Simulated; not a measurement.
# F6NaCdCs2, a composed functional: a self-consistent calculation at fixed positions

Program: an electronic-structure code (development build), plane waves with its own PAW datasets. The cell is a known structure type with other elements put in, then strained and with its atoms displaced. It was generated, and needn't be a real material.

## Input

Lengths are in Å, energies in eV and positions fractional. Keys for the starting density, mixing and convergence are left out.

```yaml
crystal:
  lattice:
    - [0.149325, 4.633138, 4.291972]
    - [4.612643, 0.004966, 4.43633]
    - [4.525206, 4.690059, 0.092403]
  atoms:
    - { symbol: F, position: [0.772298, 0.216604, 0.219515] }
    - { symbol: F, position: [0.216998, 0.781617, 0.223705] }
    - { symbol: F, position: [0.207644, 0.789218, 0.795399] }
    - { symbol: F, position: [0.785785, 0.218276, 0.783973] }
    - { symbol: F, position: [0.220922, 0.220758, 0.787107] }
    - { symbol: F, position: [0.779349, 0.796859, 0.213356] }
    - { symbol: Na, position: [0.497709, 0.494746, 0.497369] }
    - { symbol: Cd, position: [0.002001, 0.999258, 0.007102] }
    - { symbol: Cs, position: [0.25076, 0.246966, 0.249577] }
    - { symbol: Cs, position: [0.747123, 0.757392, 0.749494] }
kpoints:
  mp_grid: { grid: [4, 4, 4], shift: [0.0, 0.5, 0.0] }
magnetization:
  spin_polarized: false
scf:
  occupations: { method: fermi_dirac, width: 0.0204 }
  lower_state_search: "off"
hamiltonian:
  pseudopotentials: { kind: paw }
  xc:
    exchange: { pbe: { weight: 1.0, kappa: 0.626, mu: 0.1052 } }
    correlation: { pbe: { weight: 1.0, beta: 0.0767 } }
basis:
  ecutwfc: 420
```

## Result

- Free energy: -25507.2671 eV per cell, -2550.7267 eV per atom (its zero depends on the PAW datasets)
- Energy extrapolated to zero smearing: -25507.2579 eV per cell
- Valence electrons: 89
- k-points at the start of the run: 32
- Spin: not polarised

Electrons near each atom are the smooth valence density's integral over a sphere (radii in Å: F 0.96, Na 1.40, Cd 1.40, Cs 1.40). The spheres may overlap, only waves up to 11 Å⁻¹ are summed, and the values aren't ionic charges.

| Atom | Electrons |
|---|---|
| F 1 | 6.71 |
| F 2 | 6.71 |
| F 3 | 6.71 |
| F 4 | 6.69 |
| F 5 | 6.71 |
| F 6 | 6.74 |
| Na 7 | 8.18 |
| Cd 8 | 20.07 |
| Cs 9 | 6.69 |
| Cs 10 | 6.69 |

Long-wave Fourier components of the smooth valence density, as its integral over the cell times exp(-iG·r), in electrons:

| h k l | d, Å | Re | Im |
|---|---|---|---|
| 1 1 1 | 5.275 | 17.6 | -1.64 |
| 0 1 0 | 5.270 | 18.4 | -0.44 |
| 0 0 1 | 5.122 | 17.7 | -1.07 |
| 1 0 0 | 5.038 | 16.8 | -0.18 |
| 1 0 1 | 4.659 | 26.7 | -0.23 |
| 0 1 1 | 4.489 | 27.3 | -0.44 |
| 1 1 0 | 4.313 | 27.1 | 1.41 |
| 1 1 2 | 3.255 | 18.4 | -0.39 |
| 1 -1 0 | 3.210 | 18.0 | -0.35 |
| 1 2 1 | 3.197 | 18.5 | 0.88 |
| 0 1 -1 | 3.184 | 18.0 | 1.29 |
| 2 1 1 | 3.146 | 17.4 | 1.38 |
| 1 0 -1 | 3.030 | 17.3 | -0.49 |
| 2 1 2 | 2.795 | 4.78 | -1.67 |

This state isn't known to be the ground state.
